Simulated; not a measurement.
# STl2Ta6, r2SCAN: a self-consistent calculation at fixed positions

Program: an electronic-structure code (development build), plane waves with its own PAW datasets. The cell is a known structure type with other elements put in, at an estimated volume. It was generated, and needn't be a real material.

## Input

Lengths are in Å, energies in eV and positions fractional. Keys for the starting density, mixing and convergence are left out.

```yaml
crystal:
  lattice:
    - [0.0, 4.509147, 4.509147]
    - [4.509147, 0.0, 4.509147]
    - [4.509147, 4.509147, 0.0]
  atoms:
    - { symbol: S, position: [0.0, 0.0, 0.0] }
    - { symbol: Tl, position: [0.25, 0.25, 0.25] }
    - { symbol: Tl, position: [0.75, 0.75, 0.75] }
    - { symbol: Ta, position: [0.755, 0.245, 0.245] }
    - { symbol: Ta, position: [0.245, 0.755, 0.245] }
    - { symbol: Ta, position: [0.245, 0.755, 0.755] }
    - { symbol: Ta, position: [0.755, 0.245, 0.755] }
    - { symbol: Ta, position: [0.245, 0.245, 0.755] }
    - { symbol: Ta, position: [0.755, 0.755, 0.245] }
kpoints:
  mp_grid: { grid: [4, 4, 4], shift: [0.0, 0.0, 0.0] }
magnetization:
  spin_polarized: false
scf:
  occupations: { method: cold, width: 0.0167 }
  lower_state_search: "off"
hamiltonian:
  pseudopotentials: { kind: paw }
  xc: r2scan
basis:
  ecutwfc: 500
```

## Result

- Free energy: -83482.9155 eV per cell, -9275.8795 eV per atom (its zero depends on the PAW datasets)
- Energy extrapolated to zero smearing: -83482.9154 eV per cell
- Valence electrons: 110
- k-points at the start of the run: 8
- Spin: not polarised

Electrons near each atom are the smooth valence density's integral over a sphere (radii in Å: S 1.32, Tl 1.40, Ta 1.40). The spheres may overlap, only waves up to 11 Å⁻¹ are summed, and the values aren't ionic charges.

| Atom | Electrons |
|---|---|
| S 1 | 7.05 |
| Tl 2 | 11.41 |
| Tl 3 | 11.41 |
| Ta 4 | 11.19 |
| Ta 5 | 11.19 |
| Ta 6 | 11.19 |
| Ta 7 | 11.19 |
| Ta 8 | 11.19 |
| Ta 9 | 11.19 |

Long-wave Fourier components of the smooth valence density, as its integral over the cell times exp(-iG·r), in electrons:

| h k l | d, Å | Re | Im |
|---|---|---|---|
| 0 0 1 | 5.207 | 6.39 | 0.00 |
| 0 1 0 | 5.207 | 6.39 | 0.00 |
| 1 0 0 | 5.207 | 6.39 | 0.00 |
| 1 1 1 | 5.207 | 6.39 | 0.00 |
| 0 1 1 | 4.509 | 3.71 | 0.00 |
| 1 0 1 | 4.509 | 3.71 | 0.00 |
| 1 1 0 | 4.509 | 3.71 | 0.00 |
| 0 1 -1 | 3.188 | 3.75 | 0.00 |
| 1 0 -1 | 3.188 | 3.75 | 0.00 |
| 1 1 2 | 3.188 | 3.75 | 0.00 |
| 1 2 1 | 3.188 | 3.75 | 0.00 |
| 1 -1 0 | 3.188 | 3.75 | 0.00 |
| 2 1 1 | 3.188 | 3.75 | 0.00 |
| 0 1 2 | 2.719 | 1.80 | 0.00 |

This state isn't known to be the ground state.
